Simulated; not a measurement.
# Li2CaF8Lu, a composed functional: a self-consistent calculation at fixed positions

Program: an electronic-structure code (development build), plane waves with its own PAW datasets. The cell is a known structure type with other elements put in, then strained and with its atoms displaced. It was generated, and needn't be a real material.

## Input

Lengths are in Å, energies in eV and positions fractional. Keys for the starting density, mixing and convergence are left out.

```yaml
crystal:
  lattice:
    - [0.04853, 5.32464, 0.08198]
    - [5.099557, 0.04853, 0.051294]
    - [2.521182, 2.602098, -5.30147]
  atoms:
    - { symbol: Li, position: [0.495399, 0.50093, 0.003434] }
    - { symbol: Ca, position: [0.993921, 0.036074, 0.977713] }
    - { symbol: F, position: [0.544769, 0.679976, 0.202333] }
    - { symbol: F, position: [0.326242, 0.707511, 0.791168] }
    - { symbol: F, position: [0.315984, 0.140924, 0.156466] }
    - { symbol: F, position: [0.876763, 0.408415, 0.839205] }
    - { symbol: F, position: [0.050047, 0.613107, 0.371421] }
    - { symbol: F, position: [0.401444, 0.339178, 0.659061] }
    - { symbol: F, position: [0.652292, 0.022605, 0.364156] }
    - { symbol: F, position: [0.022902, 0.009346, 0.618168] }
    - { symbol: Lu, position: [0.256465, 0.70553, 0.526743] }
    - { symbol: Li, position: [0.757876, 0.254742, 0.465852] }
kpoints:
  mp_grid: { grid: [4, 4, 4], shift: [0.5, 0.5, 0.0] }
magnetization:
  spin_polarized: false
scf:
  occupations: { method: cold, width: 0.0689 }
  lower_state_search: "off"
hamiltonian:
  pseudopotentials: { kind: paw }
  xc: { exchange: { b88: 0.55, rpbe: 0.45 }, correlation: pbe }
basis:
  ecutwfc: 420
```

## Result

- Free energy: -23483.7731 eV per cell, -1956.9811 eV per atom (its zero depends on the PAW datasets)
- Energy extrapolated to zero smearing: -23483.7749 eV per cell
- Valence electrons: 97
- k-points at the start of the run: 32
- Spin: not polarised

Electrons near each atom are the smooth valence density's integral over a sphere (radii in Å: Li 1.40, Ca 1.40, F 0.96, Lu 1.40). The spheres may overlap, only waves up to 11 Å⁻¹ are summed, and the values aren't ionic charges.

| Atom | Electrons |
|---|---|
| Li 1 | 3.80 |
| Ca 2 | 8.65 |
| F 3 | 6.74 |
| F 4 | 6.82 |
| F 5 | 6.65 |
| F 6 | 6.79 |
| F 7 | 6.77 |
| F 8 | 6.78 |
| F 9 | 6.72 |
| F 10 | 6.75 |
| Lu 11 | 23.81 |
| Li 12 | 3.48 |

Long-wave Fourier components of the smooth valence density, as its integral over the cell times exp(-iG·r), in electrons:

| h k l | d, Å | Re | Im |
|---|---|---|---|
| 0 0 1 | 5.365 | -19.9 | 4.59 |
| 1 0 0 | 4.827 | 0.84 | -25.1 |
| 1 0 1 | 4.710 | 9.29 | 25.6 |
| 0 1 0 | 4.640 | -2.04 | 16.9 |
| 0 1 1 | 4.571 | 6.94 | -26.0 |
| 1 1 1 | 3.715 | -12.0 | -1.02 |
| 1 -1 0 | 3.649 | -13.4 | 9.07 |
| 1 1 0 | 3.107 | 26.0 | 3.58 |
| 1 -1 -1 | 3.027 | 23.3 | -3.49 |
| 1 0 -1 | 3.012 | -7.57 | 7.19 |
| 1 -1 1 | 3.007 | 22.6 | -5.82 |
| 1 1 2 | 3.005 | 19.8 | 0.15 |
| 0 1 -1 | 2.955 | 1.63 | -10.2 |
| 1 0 2 | 2.927 | -6.52 | -0.32 |

This state isn't known to be the ground state.
